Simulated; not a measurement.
# F3Cs2Ag, r2SCAN: a self-consistent calculation at fixed positions

Program: an electronic-structure code (development build), plane waves with its own PAW datasets. The cell is a crystal's, with a point defect. It was generated, and needn't be a real material.

## Input

Lengths are in Å, energies in eV and positions fractional. Keys for the starting density, mixing and convergence are left out.

```yaml
crystal:
  lattice:
    - [0.058393, 4.548814, -0.026607]
    - [4.591974, 0.058393, -0.066115]
    - [2.427596, 2.344818, -7.242121]
  atoms:
    - { symbol: F, position: [0.146395, 0.152786, 0.699067] }
    - { symbol: F, position: [0.857251, 0.858739, 0.297197] }
    - { symbol: Cs, position: [0.358957, 0.364707, 0.280764] }
    - { symbol: Cs, position: [0.640121, 0.641704, 0.723055] }
    - { symbol: F, position: [0.505484, 0.001065, 0.996287] }
    - { symbol: Ag, position: [0.001439, 0.987705, 0.005064] }
kpoints:
  mp_grid: { grid: [4, 4, 3], shift: [0.5, 0.0, 0.0] }
magnetization:
  spin_polarized: false
scf:
  occupations: { method: fermi_dirac }
  lower_state_search: "off"
hamiltonian:
  pseudopotentials: { kind: paw }
  xc: r2scan
total_charge: 2
basis:
  ecutwfc: 500
```

## Result

- Free energy: -21416.1703 eV per cell, -3569.3617 eV per atom (its zero depends on the PAW datasets)
- Energy extrapolated to zero smearing: -21416.0970 eV per cell
- Valence electrons: 56
- k-points at the start of the run: 24
- Spin: not polarised

Electrons near each atom are the smooth valence density's integral over a sphere (radii in Å: F 0.96, Cs 1.40, Ag 1.40). The spheres may overlap, only waves up to 11 Å⁻¹ are summed, and the values aren't ionic charges.

| Atom | Electrons |
|---|---|
| F 1 | 6.49 |
| F 2 | 6.52 |
| Cs 3 | 6.60 |
| Cs 4 | 6.59 |
| F 5 | 6.57 |
| Ag 6 | 17.50 |

Long-wave Fourier components of the smooth valence density, as its integral over the cell times exp(-iG·r), in electrons:

| h k l | d, Å | Re | Im |
|---|---|---|---|
| 0 0 1 | 7.193 | 17.2 | -0.40 |
| 0 1 1 | 4.409 | 22.1 | 0.83 |
| 1 0 1 | 4.350 | 9.13 | -0.48 |
| 0 1 0 | 4.337 | 22.2 | 0.98 |
| 1 0 0 | 4.322 | 9.88 | -0.03 |
| 0 0 2 | 3.597 | 2.30 | -0.65 |
| 0 1 2 | 3.364 | 14.6 | 0.26 |
| 1 0 2 | 3.318 | 2.76 | -1.30 |
| 1 0 -1 | 3.282 | 2.97 | 0.97 |
| 1 1 1 | 3.272 | 25.7 | -0.03 |
| 0 1 -1 | 3.270 | 14.1 | 1.72 |
| 1 -1 0 | 3.190 | 25.1 | -0.53 |
| 1 1 2 | 3.010 | 2.24 | 0.15 |
| 1 1 0 | 2.947 | 3.14 | 1.21 |

This state isn't known to be the ground state.
